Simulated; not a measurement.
# Bi4F5HgN4, a composed functional: a self-consistent calculation at fixed positions

Program: an electronic-structure code (development build), plane waves with its own PAW datasets. The cell is a crystal's, with a point defect. It was generated, and needn't be a real material.

## Input

Lengths are in Å, energies in eV and positions fractional. Keys for the starting density, mixing and convergence are left out.

```yaml
crystal:
  lattice:
    - [0.077892, 5.602401, -0.028473]
    - [6.368796, 0.0861, -0.266609]
    - [-2.177154, 2.800959, -6.711516]
  atoms:
    - { symbol: Bi, position: [0.58774, 0.332843, 0.312813] }
    - { symbol: Bi, position: [0.910216, 0.175686, 0.668611] }
    - { symbol: Bi, position: [0.38024, 0.6909, 0.652043] }
    - { symbol: Bi, position: [0.113848, 0.823192, 0.316313] }
    - { symbol: F, position: [0.439868, 0.971618, 0.215815] }
    - { symbol: Hg, position: [0.680995, 0.502022, 0.770849] }
    - { symbol: F, position: [0.562999, 0.031981, 0.762489] }
    - { symbol: F, position: [0.356494, 0.487861, 0.1851] }
    - { symbol: F, position: [0.923205, 0.230795, 0.985569] }
    - { symbol: F, position: [0.131871, 0.729055, 0.00284] }
    - { symbol: "N", position: [0.238545, 0.348669, 0.600517] }
    - { symbol: "N", position: [0.852229, 0.138057, 0.415855] }
    - { symbol: "N", position: [0.753934, 0.615397, 0.392514] }
    - { symbol: "N", position: [0.137381, 0.857643, 0.60633] }
kpoints:
  mp_grid: { grid: [4, 3, 3], shift: [0.0, 0.0, 0.5] }
magnetization:
  spin_polarized: false
scf:
  occupations: { method: gaussian, width: 0.0105 }
  lower_state_search: "off"
hamiltonian:
  pseudopotentials: { kind: paw }
  xc:
    exchange: { pbe: { weight: 1.0, kappa: 0.789, mu: 0.2 } }
    correlation: pbe
basis:
  ecutwfc: 420
```

## Result

- Free energy: -68776.6279 eV per cell, -4912.6163 eV per atom (its zero depends on the PAW datasets)
- Energy extrapolated to zero smearing: -68776.6277 eV per cell
- Valence electrons: 135
- k-points at the start of the run: 19
- Spin: not polarised

Electrons near each atom are the smooth valence density's integral over a sphere (radii in Å: Bi 1.40, F 0.96, Hg 1.40, N 1.02). The spheres may overlap, only waves up to 11 Å⁻¹ are summed, and the values aren't ionic charges.

| Atom | Electrons |
|---|---|
| Bi 1 | 12.82 |
| Bi 2 | 13.49 |
| Bi 3 | 13.21 |
| Bi 4 | 12.86 |
| F 5 | 6.70 |
| Hg 6 | 18.96 |
| F 7 | 6.69 |
| F 8 | 6.68 |
| F 9 | 6.63 |
| F 10 | 6.65 |
| N 11 | 4.68 |
| N 12 | 4.79 |
| N 13 | 4.71 |
| N 14 | 4.98 |

Long-wave Fourier components of the smooth valence density, as its integral over the cell times exp(-iG·r), in electrons:

| h k l | d, Å | Re | Im |
|---|---|---|---|
| 0 0 1 | 6.784 | -18.5 | 10.8 |
| 0 1 0 | 6.128 | -11.0 | -0.37 |
| 0 1 -1 | 5.333 | -5.96 | 7.33 |
| 1 0 1 | 5.192 | -14.5 | 0.05 |
| 1 0 0 | 5.162 | -6.63 | 5.41 |
| 1 1 0 | 4.230 | 45.3 | -10.4 |
| 1 -1 1 | 4.124 | -24.8 | 0.88 |
| 0 1 1 | 4.031 | 0.23 | -7.56 |
| 1 1 1 | 3.817 | 14.5 | 3.13 |
| 1 -1 0 | 3.716 | -11.6 | -7.40 |
| 1 0 2 | 3.533 | 6.50 | -8.35 |
| 1 0 -1 | 3.504 | 15.2 | -1.07 |
| 1 1 -1 | 3.398 | -30.7 | -0.34 |
| 0 0 2 | 3.392 | -31.2 | -4.70 |

This state isn't known to be the ground state.
